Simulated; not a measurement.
# Cu2B2Sr, HSE06: a self-consistent calculation at fixed positions

Program: an electronic-structure code (development build), plane waves with its own PAW datasets. The cell is a known structure type with other elements put in, then strained and with its atoms displaced. It was generated, and needn't be a real material.

## Input

Lengths are in Å, energies in eV and positions fractional. Keys for the starting density, mixing and convergence are left out.

```yaml
crystal:
  lattice:
    - [-0.062011, 3.754856, 0.192919]
    - [3.904001, -0.062011, -0.059375]
    - [1.991679, 1.616757, -4.39139]
  atoms:
    - { symbol: Cu, position: [0.765743, 0.227605, 0.487542] }
    - { symbol: Cu, position: [0.240355, 0.751368, 0.514013] }
    - { symbol: B, position: [0.373632, 0.360437, 0.257907] }
    - { symbol: B, position: [0.589419, 0.588426, 0.760066] }
    - { symbol: Sr, position: [0.00208, 0.990197, 0.014072] }
kpoints:
  mp_grid: { grid: [3, 3, 3], shift: [0, 0, 0] }
magnetization:
  spin_polarized: false
scf:
  occupations: { method: fermi_dirac }
hamiltonian:
  pseudopotentials: { kind: paw }
  xc: hse06
basis:
  ecutwfc: 420
```

## Result

The hybrid ran on the mesh above. Its free energy and density were then corrected to a 5×5×4 mesh, by adding the change that a PBE run showed between the two meshes.

- Free energy: -17104.5730 eV per cell, -3420.9146 eV per atom (its zero depends on the PAW datasets)
- Valence electrons: 54
- k-points at the start of the run: 14
- Spin: not polarised

Electrons near each atom are the smooth valence density's integral over a sphere (radii in Å: Cu 1.40, B 1.15, Sr 1.40). The spheres may overlap, only waves up to 11 Å⁻¹ are summed, and the values aren't ionic charges.

| Atom | Electrons |
|---|---|
| Cu 1 | 18.97 |
| Cu 2 | 19.02 |
| B 3 | 2.64 |
| B 4 | 2.60 |
| Sr 5 | 8.26 |

Long-wave Fourier components of the smooth valence density, as its integral over the cell times exp(-iG·r), in electrons:

| h k l | d, Å | Re | Im |
|---|---|---|---|
| 0 0 1 | 4.439 | -26.5 | -0.45 |
| 0 1 1 | 3.610 | -1.58 | -0.69 |
| 1 0 0 | 3.579 | 5.48 | -0.45 |
| 0 1 0 | 3.535 | 5.32 | 0.06 |
| 1 0 1 | 3.326 | 3.38 | -0.66 |
| 1 -1 0 | 2.741 | -21.1 | 1.95 |
| 1 1 1 | 2.660 | -21.4 | -0.81 |
| 1 0 -1 | 2.445 | 0.25 | 0.51 |
| 1 -1 -1 | 2.438 | 28.8 | -1.99 |
| 0 1 2 | 2.391 | 10.7 | 0.05 |
| 1 1 0 | 2.337 | 28.9 | 1.41 |
| 0 1 -1 | 2.326 | 4.32 | 0.71 |
| 1 -1 1 | 2.239 | 27.5 | -2.72 |
| 1 1 2 | 2.230 | 27.1 | 0.48 |

This state isn't known to be the ground state.
